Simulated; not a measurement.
# TePrZn2I4, a composed functional: a self-consistent calculation at fixed positions

Program: an electronic-structure code (development build), plane waves with its own PAW datasets. The cell is a stack of two films. It was generated, and needn't be a real material.

## Input

Lengths are in Å, energies in eV and positions fractional. Keys for the starting density, mixing and convergence are left out.

```yaml
crystal:
  lattice:
    - [4.396059, 0.009129, 0.001359]
    - [2.190123, -3.785194, -0.00538]
    - [0.005218, 0.02687, 16.854441]
  atoms:
    - { symbol: Te, position: [0.99826, 0.045323, 0.051381] }
    - { symbol: Pr, position: [0.624067, 0.707525, 0.190693] }
    - { symbol: Zn, position: [0.231303, 0.178433, 0.418289] }
    - { symbol: Zn, position: [0.178519, 0.183765, 0.810501] }
    - { symbol: I, position: [0.9017, 0.91427, 0.523306] }
    - { symbol: I, position: [0.8654, 0.801573, 0.901421] }
    - { symbol: I, position: [0.666954, 0.347639, 0.336989] }
    - { symbol: I, position: [0.570516, 0.351951, 0.724119] }
kpoints:
  mp_grid: { grid: [5, 5, 1], shift: [0.5, 0.0, 0.5] }
magnetization:
  spin_polarized: false
scf:
  occupations: { method: fermi_dirac }
  lower_state_search: standard
hamiltonian:
  pseudopotentials: { kind: paw }
  xc: { exchange: r2scan, correlation: pbesol }
basis:
  ecutwfc: 500
```

## Result

- Free energy: -50776.9199 eV per cell, -6347.1150 eV per atom (its zero depends on the PAW datasets)
- Energy extrapolated to zero smearing: -50776.7226 eV per cell
- Valence electrons: 121
- k-points at the start of the run: 13
- Spin: not polarised

Electrons near each atom are the smooth valence density's integral over a sphere (radii in Å: Te 1.40, Pr 1.40, Zn 1.40, I 1.40). The spheres may overlap, only waves up to 11 Å⁻¹ are summed, and the values aren't ionic charges.

| Atom | Electrons |
|---|---|
| Te 1 | 14.08 |
| Pr 2 | 10.35 |
| Zn 3 | 11.01 |
| Zn 4 | 10.93 |
| I 5 | 15.06 |
| I 6 | 15.12 |
| I 7 | 15.21 |
| I 8 | 15.11 |

Long-wave Fourier components of the smooth valence density, as its integral over the cell times exp(-iG·r), in electrons:

| h k l | d, Å | Re | Im |
|---|---|---|---|
| 0 0 1 | 16.854 | -0.72 | 2.87 |
| 0 0 2 | 8.427 | -0.60 | 19.9 |
| 0 0 3 | 5.618 | -7.10 | -15.8 |
| 0 0 4 | 4.214 | 3.22 | -6.61 |
| 1 0 0 | 3.810 | 12.1 | 19.2 |
| 1 1 0 | 3.796 | 14.8 | 4.39 |
| 0 1 0 | 3.790 | 16.6 | -15.0 |
| 1 0 1 | 3.718 | 16.3 | 5.94 |
| 1 0 -1 | 3.714 | 5.23 | -3.69 |
| 1 1 -1 | 3.704 | 12.8 | -1.80 |
| 1 1 1 | 3.702 | -20.7 | -10.5 |
| 0 1 -1 | 3.700 | 2.04 | 11.0 |
| 0 1 1 | 3.695 | 7.71 | 15.7 |
| 1 0 2 | 3.474 | 36.4 | 0.82 |

This state isn't known to be the ground state.
